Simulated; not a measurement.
# Cl2N2Ti2, r2SCAN with spin-orbit coupling: a self-consistent calculation at fixed positions

Program: an electronic-structure code (development build), plane waves with its own PAW datasets. The cell is strained, with displaced atoms. It was generated, and needn't be a real material.

## Input

Lengths are in Å, energies in eV and positions fractional. Keys for the starting density, mixing and convergence are left out.

```yaml
crystal:
  lattice:
    - [3.834794, 0.009132, -0.008169]
    - [0.007557, 3.288824, -0.124017]
    - [-0.016191, -0.297025, 8.278258]
  atoms:
    - { symbol: Cl, position: [0.017097, 0.032644, 0.324325] }
    - { symbol: Cl, position: [0.47974, 0.454064, 0.633307] }
    - { symbol: "N", position: [0.982246, 0.011743, 0.973613] }
    - { symbol: "N", position: [0.481052, 0.535422, 0.057824] }
    - { symbol: Ti, position: [0.009758, 0.506589, 0.102072], spin: 1, spin_axis: [-0.00195, -0.03586, 0.99936] }
    - { symbol: Ti, position: [0.534777, 0.975026, 0.90112], spin: 1, spin_axis: [-0.00195, -0.03586, 0.99936] }
kpoints:
  mp_grid: { grid: [5, 6, 2], shift: [0.5, 0.0, 0.0] }
magnetization:
  noncollinear: true
  spin_orbit: true
scf:
  occupations: { method: fermi_dirac }
hamiltonian:
  pseudopotentials: { kind: paw_fr }
  xc: r2scan
basis:
  ecutwfc: 500
```

## Result

- Free energy: -7952.8328 eV per cell, -1325.4721 eV per atom (its zero depends on the PAW datasets)
- Energy extrapolated to zero smearing: -7952.8328 eV per cell
- Valence electrons: 48
- k-points at the start of the run: 60
- Spin: spinor wavefunctions, with every site's spin moment under 0.01 μB

Electrons near each atom are the smooth valence density's integral over a sphere (radii in Å: Cl 1.28, N 1.02, Ti 1.40). The spheres may overlap, only waves up to 11 Å⁻¹ are summed, and the values aren't ionic charges.

| Atom | Electrons |
|---|---|
| Cl 1 | 6.24 |
| Cl 2 | 6.13 |
| N 3 | 5.15 |
| N 4 | 5.04 |
| Ti 5 | 11.84 |
| Ti 6 | 11.33 |

Long-wave Fourier components of the smooth valence density, as its integral over the cell times exp(-iG·r), in electrons:

| h k l | d, Å | Re | Im |
|---|---|---|---|
| 0 0 1 | 8.261 | 19.6 | -2.06 |
| 0 0 2 | 4.131 | 9.03 | -2.59 |
| 1 0 0 | 3.835 | 0.23 | 0.22 |
| 1 0 -1 | 3.483 | 2.70 | 15.6 |
| 1 0 1 | 3.473 | -0.34 | -12.4 |
| 0 1 0 | 3.282 | 0.08 | 0.14 |
| 0 1 -1 | 3.130 | 1.06 | -1.81 |
| 0 1 1 | 2.976 | 0.92 | 7.05 |
| 1 0 -2 | 2.816 | 1.23 | 4.71 |
| 1 0 2 | 2.805 | -3.40 | -3.26 |
| 0 0 3 | 2.754 | 5.88 | 1.18 |
| 0 1 -2 | 2.667 | 0.03 | -19.2 |
| 1 1 0 | 2.499 | -1.58 | 1.07 |
| 1 -1 0 | 2.488 | -1.16 | 3.79 |

This state isn't known to be the ground state.
